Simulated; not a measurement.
# W2Se4, HSE06: a self-consistent calculation at fixed positions

Program: an electronic-structure code (development build), plane waves with its own PAW datasets. The cell is strained, with displaced atoms. It was generated, and needn't be a real material.

## Input

Lengths are in Å, energies in eV and positions fractional. Keys for the starting density, mixing and convergence are left out.

```yaml
crystal:
  lattice:
    - [3.34113, -0.013751, -0.019076]
    - [-1.682474, 2.930848, 0.005255]
    - [-0.075326, -0.019527, 13.117824]
  atoms:
    - { symbol: W, position: [0.365572, 0.709369, 0.243867], spin: 1.0 }
    - { symbol: W, position: [0.625691, 0.336069, 0.743904], spin: 1.0 }
    - { symbol: Se, position: [0.314602, 0.653006, 0.625514] }
    - { symbol: Se, position: [0.608498, 0.297469, 0.127188] }
    - { symbol: Se, position: [0.339916, 0.681538, 0.884769] }
    - { symbol: Se, position: [0.681308, 0.335331, 0.382578] }
kpoints:
  mp_grid: { grid: [4, 4, 1], shift: [0, 0, 0] }
magnetization:
  spin_polarized: true
scf:
  occupations: { method: gaussian, width: 0.0102 }
hamiltonian:
  pseudopotentials: { kind: paw }
  xc: hse06
basis:
  ecutwfc: 420
```

## Result

The hybrid ran on the mesh above. Its free energy and density were then corrected to a 6×6×2 mesh, by adding the change that a PBE run showed between the two meshes.

- Free energy: -42655.8597 eV per cell, -7109.3099 eV per atom (its zero depends on the PAW datasets)
- Valence electrons: 92
- k-points at the start of the run: 10
- Spin: collinear, with every site's spin moment under 0.01 μB

Electrons near each atom are the smooth valence density's integral over a sphere (radii in Å: W 1.40, Se 1.40). The spheres may overlap, only waves up to 11 Å⁻¹ are summed, and the values aren't ionic charges.

| Atom | Electrons |
|---|---|
| W 1 | 12.49 |
| W 2 | 12.42 |
| Se 3 | 15.34 |
| Se 4 | 15.39 |
| Se 5 | 15.02 |
| Se 6 | 15.04 |

Long-wave Fourier components of the smooth valence density, as its integral over the cell times exp(-iG·r), in electrons:

| h k l | d, Å | Re | Im |
|---|---|---|---|
| 0 0 1 | 13.117 | 0.03 | -0.27 |
| 0 0 2 | 6.559 | -21.2 | -1.99 |
| 0 0 3 | 4.372 | 0.15 | 0.62 |
| 0 0 4 | 3.279 | -29.5 | 8.16 |
| 0 1 0 | 2.924 | -24.6 | -0.16 |
| 1 -1 0 | 2.911 | -27.1 | -1.63 |
| 1 0 0 | 2.891 | -32.1 | -2.66 |
| 0 1 -1 | 2.856 | 16.1 | 4.37 |
| 0 1 1 | 2.852 | -10.4 | -1.94 |
| 1 -1 -1 | 2.847 | 13.9 | -0.88 |
| 1 -1 1 | 2.837 | -11.5 | 1.60 |
| 1 0 -1 | 2.830 | -17.6 | -4.50 |
| 1 0 1 | 2.816 | 10.2 | -0.74 |
| 0 1 -2 | 2.674 | 5.59 | -0.05 |

This state isn't known to be the ground state.
